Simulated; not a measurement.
# Sc6Sb2Fe, PBE: a self-consistent calculation at fixed positions

Program: an electronic-structure code (development build), plane waves with its own PAW datasets. The cell is strained, with displaced atoms. It was generated, and needn't be a real material.

## Input

Lengths are in Å, energies in eV and positions fractional. Keys for the starting density, mixing and convergence are left out.

```yaml
crystal:
  lattice:
    - [3.739784, 6.484281, -0.007212]
    - [-3.737717, 6.483088, 0.001345]
    - [-0.00444, -0.001758, 3.875789]
  atoms:
    - { symbol: Sc, position: [0.243001, 0.765929, 0.051279] }
    - { symbol: Sc, position: [0.717362, 0.984872, 0.027117] }
    - { symbol: Sc, position: [0.04091, 0.204575, 0.071712] }
    - { symbol: Sb, position: [0.338042, 0.336101, 0.981994] }
    - { symbol: Sb, position: [0.648342, 0.67968, 0.969773] }
    - { symbol: Sc, position: [0.610583, 0.380906, 0.466449] }
    - { symbol: Sc, position: [0.439701, 0.963664, 0.537167] }
    - { symbol: Sc, position: [0.965739, 0.646234, 0.525692] }
    - { symbol: Fe, position: [0.003052, 0.996621, 0.505187], spin: 4.0 }
kpoints:
  mp_grid: { grid: [3, 3, 5], shift: [0.5, 0.5, 0.5] }
magnetization:
  spin_polarized: true
scf:
  occupations: { method: cold, width: 0.2851 }
hamiltonian:
  pseudopotentials: { kind: paw }
  xc: pbe
basis:
  ecutwfc: 420
```

## Result

- Free energy: -30267.1182 eV per cell, -3363.0131 eV per atom (its zero depends on the PAW datasets)
- Energy extrapolated to zero smearing: -30267.1037 eV per cell
- Valence electrons: 112
- k-points at the start of the run: 23
- Spin: collinear, with every site's spin moment under 0.01 μB

Electrons near each atom are the smooth valence density's integral over a sphere (radii in Å: Sc 1.40, Sb 1.40, Fe 1.40). The spheres may overlap, only waves up to 11 Å⁻¹ are summed, and the values aren't ionic charges.

| Atom | Electrons |
|---|---|
| Sc 1 | 9.73 |
| Sc 2 | 9.81 |
| Sc 3 | 9.67 |
| Sb 4 | 13.37 |
| Sb 5 | 13.54 |
| Sc 6 | 9.50 |
| Sc 7 | 9.77 |
| Sc 8 | 9.56 |
| Fe 9 | 15.76 |

Long-wave Fourier components of the smooth valence density, as its integral over the cell times exp(-iG·r), in electrons:

| h k l | d, Å | Re | Im |
|---|---|---|---|
| 1 1 0 | 6.484 | 4.04 | 0.40 |
| 1 0 0 | 6.479 | 0.93 | 1.08 |
| 0 1 0 | 6.477 | 12.2 | 5.48 |
| 0 0 1 | 3.876 | 7.26 | -1.98 |
| 2 1 0 | 3.743 | 16.9 | -3.78 |
| 1 2 0 | 3.742 | 14.3 | -7.31 |
| 1 -1 0 | 3.739 | 19.6 | -1.05 |
| 1 0 -1 | 3.330 | -12.2 | -1.67 |
| 1 1 -1 | 3.328 | -11.4 | 5.73 |
| 0 1 1 | 3.328 | -13.1 | -2.35 |
| 1 1 1 | 3.325 | -13.4 | -7.42 |
| 0 1 -1 | 3.324 | -6.00 | 0.22 |
| 1 0 1 | 3.322 | -14.2 | -8.43 |
| 2 2 0 | 3.242 | 5.67 | -4.43 |

This state isn't known to be the ground state.
